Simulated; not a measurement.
# Si4S4Hf4, PBEsol: a self-consistent calculation at fixed positions

Program: an electronic-structure code (development build), plane waves with its own PAW datasets. The cell is a slab in vacuum. It was generated, and needn't be a real material.

## Input

Lengths are in Å, energies in eV and positions fractional. Keys for the starting density, mixing and convergence are left out.

```yaml
crystal:
  lattice:
    - [3.484654, 0.0, 0.0]
    - [-0.16875, 3.338676, 0.0]
    - [0.0, 0.0, 28.31576671]
  atoms:
    - { symbol: Si, position: [0.002003, 0.9995, 0.26077195] }
    - { symbol: Si, position: [0.126637, 0.062313, 0.53803768] }
    - { symbol: Si, position: [0.502635, 0.496105, 0.25884353] }
    - { symbol: Si, position: [0.610536, 0.531344, 0.53867318] }
    - { symbol: S, position: [0.076095, 0.532389, 0.42950549] }
    - { symbol: S, position: [0.18123, 0.61014, 0.70900896] }
    - { symbol: S, position: [0.549479, 0.042342, 0.3688018] }
    - { symbol: S, position: [0.65985, 0.094088, 0.64501989] }
    - { symbol: Hf, position: [0.05852, 0.511435, 0.33596822] }
    - { symbol: Hf, position: [0.124183, 0.557212, 0.61469123] }
    - { symbol: Hf, position: [0.599086, 0.048783, 0.46631726] }
    - { symbol: Hf, position: [0.711193, 0.09816, 0.74115647] }
kpoints:
  mp_grid: { grid: [5, 5, 1], shift: [0.0, 0.0, 0.0] }
magnetization:
  spin_polarized: false
scf:
  occupations: { method: fermi_dirac }
hamiltonian:
  pseudopotentials: { kind: paw }
  xc: pbesol
basis:
  ecutwfc: 420
```

## Result

- Free energy: -68427.1168 eV per cell, -5702.2597 eV per atom (its zero depends on the PAW datasets)
- Energy extrapolated to zero smearing: -68427.0008 eV per cell
- Valence electrons: 144
- k-points at the start of the run: 13
- Spin: not polarised

Electrons near each atom are the smooth valence density's integral over a sphere (radii in Å: Si 1.40, S 1.32, Hf 1.40). The spheres may overlap, only waves up to 11 Å⁻¹ are summed, and the values aren't ionic charges.

| Atom | Electrons |
|---|---|
| Si 1 | 3.64 |
| Si 2 | 3.95 |
| Si 3 | 3.59 |
| Si 4 | 3.95 |
| S 5 | 5.55 |
| S 6 | 5.62 |
| S 7 | 5.59 |
| S 8 | 5.64 |
| Hf 9 | 24.27 |
| Hf 10 | 24.32 |
| Hf 11 | 24.28 |
| Hf 12 | 24.02 |

Long-wave Fourier components of the smooth valence density, as the integral over the cell of the density times exp(-iG·r), in electrons:

| h k l | d, Å | Re | Im |
|---|---|---|---|
| 0 0 1 | 28.316 | -82.1 | 12.8 |
| 0 0 2 | 14.158 | -14.8 | 4.04 |
| 0 0 3 | 9.439 | 30.6 | -18.6 |
| 0 0 4 | 7.079 | 4.56 | 1.52 |
| 0 0 5 | 5.663 | -8.94 | 9.24 |
| 0 0 6 | 4.719 | -4.42 | 25.0 |
| 0 0 7 | 4.045 | -10.2 | -64.4 |
| 0 0 8 | 3.539 | 26.2 | 49.9 |
| 1 0 0 | 3.480 | 10.6 | 8.37 |
| 1 0 1 | 3.454 | -15.8 | -5.09 |
| 1 0 -1 | 3.454 | 8.56 | 8.13 |
| 1 0 2 | 3.380 | -23.0 | -9.07 |
| 1 0 -2 | 3.380 | -6.51 | -2.49 |
| 0 1 0 | 3.339 | -3.15 | -8.67 |

This state isn't known to be the ground state.
